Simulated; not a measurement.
# ReTi, a composed functional: a self-consistent calculation at fixed positions

Program: an electronic-structure code (development build), plane waves with its own PAW datasets. The cell is strained, with displaced atoms. It was generated, and needn't be a real material.

## Input

Lengths are in Å, energies in eV and positions fractional. Keys for the starting density, mixing and convergence are left out.

```yaml
crystal:
  lattice:
    - [3.08404, 0.042016, -0.01144]
    - [0.042016, 3.069242, 0.019517]
    - [-0.01144, 0.019517, 2.969252]
  atoms:
    - { symbol: Re, position: [0.047669, 0.072385, 0.996904] }
    - { symbol: Ti, position: [0.527827, 0.472684, 0.477657] }
kpoints:
  mp_grid: { grid: [6, 6, 6], shift: [0.5, 0.0, 0.5] }
magnetization:
  spin_polarized: false
scf:
  occupations: { method: fermi_dirac }
  lower_state_search: "off"
hamiltonian:
  pseudopotentials: { kind: paw }
  xc:
    exchange: { pbe: { weight: 1.0, kappa: 0.642, mu: 0.2155 } }
    correlation: { pbe: { weight: 1.0, beta: 0.0841 } }
basis:
  ecutwfc: 420
```

## Result

- Free energy: -13340.5832 eV per cell, -6670.2916 eV per atom (its zero depends on the PAW datasets)
- Energy extrapolated to zero smearing: -13340.5509 eV per cell
- Valence electrons: 27
- k-points at the start of the run: 108
- Spin: not polarised

Electrons near each atom are the smooth valence density's integral over a sphere (radii in Å: Re 1.40, Ti 1.40). The spheres may overlap, only waves up to 11 Å⁻¹ are summed, and the values aren't ionic charges.

| Atom | Electrons |
|---|---|
| Re 1 | 14.02 |
| Ti 2 | 11.75 |

Long-wave Fourier components of the smooth valence density, as its integral over the cell times exp(-iG·r), in electrons:

| h k l | d, Å | Re | Im |
|---|---|---|---|
| 1 0 0 | 3.083 | 0.71 | -1.21 |
| 0 1 0 | 3.068 | 0.20 | -5.05 |
| 0 0 1 | 2.969 | 0.95 | -0.87 |
| 1 1 0 | 2.205 | 9.34 | -3.71 |
| 0 1 1 | 2.148 | 9.66 | -0.57 |
| 1 0 -1 | 2.147 | 9.88 | -3.24 |
| 1 -1 0 | 2.146 | 10.0 | -0.98 |
| 1 0 1 | 2.130 | 10.0 | -1.58 |
| 0 1 -1 | 2.120 | 9.65 | -2.15 |
| 1 1 1 | 1.774 | -1.40 | -2.88 |
| 1 1 -1 | 1.767 | -1.48 | -1.84 |
| 1 -1 -1 | 1.751 | -0.13 | 2.30 |
| 1 -1 1 | 1.727 | -0.55 | 1.36 |
| 2 0 0 | 1.542 | 4.93 | -2.43 |

This state isn't known to be the ground state.
